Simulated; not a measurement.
# RbFe, a composed functional: a self-consistent calculation at fixed positions

Program: an electronic-structure code (development build), plane waves with its own PAW datasets. The cell is a slab in vacuum. It was generated, and needn't be a real material.

## Input

Lengths are in Å, energies in eV and positions fractional. Keys for the starting density, mixing and convergence are left out.

```yaml
crystal:
  lattice:
    - [4.296779, 0.0, 0.0]
    - [2.050523, -3.813818, 0.0]
    - [0.0, 0.0, 13.840781]
  atoms:
    - { symbol: Rb, position: [0.054623, 0.135165, 0.062752] }
    - { symbol: Fe, position: [0.758546, 0.81479, 0.174903] }
kpoints:
  mp_grid: { grid: [5, 5, 1], shift: [0.0, 0.0, 0.0] }
magnetization:
  spin_polarized: true
scf:
  occupations: { method: fermi_dirac }
hamiltonian:
  pseudopotentials: { kind: paw }
  xc: { exchange: r2scan, correlation: pbe }
basis:
  ecutwfc: 500
```

## Result

- Free energy: -7758.4537 eV per cell, -3879.2268 eV per atom (its zero depends on the PAW datasets)
- Energy extrapolated to zero smearing: -7758.4431 eV per cell
- Valence electrons: 25
- k-points at the start of the run: 13
- Spin: collinear
- Total spin moment of the cell: about 3.1 μB

Electrons near each atom are the smooth valence density's integral over a sphere (radii in Å: Rb 1.40, Fe 1.40). The spheres may overlap, only waves up to 11 Å⁻¹ are summed, and the values aren't ionic charges. The spin moments are the program's own, from other spheres that don't overlap.

| Atom | Electrons | Spin moment, μB |
|---|---|---|
| Rb 1 | 7.55 | -0.02 |
| Fe 2 | 15.01 | 3.17 |

Long-wave Fourier components of the smooth valence density, as its integral over the cell times exp(-iG·r), in electrons:

| h k l | d, Å | Re | Im |
|---|---|---|---|
| 0 0 1 | 13.841 | 15.0 | -17.4 |
| 0 0 2 | 6.920 | -3.46 | -17.5 |
| 0 0 3 | 4.614 | -11.2 | -3.80 |
| 0 1 0 | 3.814 | 8.57 | 7.79 |
| 1 0 0 | 3.784 | 5.64 | 11.0 |
| 1 1 0 | 3.702 | -9.44 | 0.79 |
| 0 1 1 | 3.677 | 14.3 | -3.92 |
| 0 1 -1 | 3.677 | -3.34 | 7.47 |
| 1 0 1 | 3.651 | 15.3 | 1.80 |
| 1 0 -1 | 3.651 | -5.71 | 6.62 |
| 1 1 1 | 3.577 | -0.31 | 7.40 |
| 1 1 -1 | 3.577 | -6.60 | -11.0 |
| 0 0 4 | 3.460 | -3.92 | 6.70 |
| 0 1 2 | 3.340 | 6.04 | -15.0 |

This state isn't known to be the ground state.
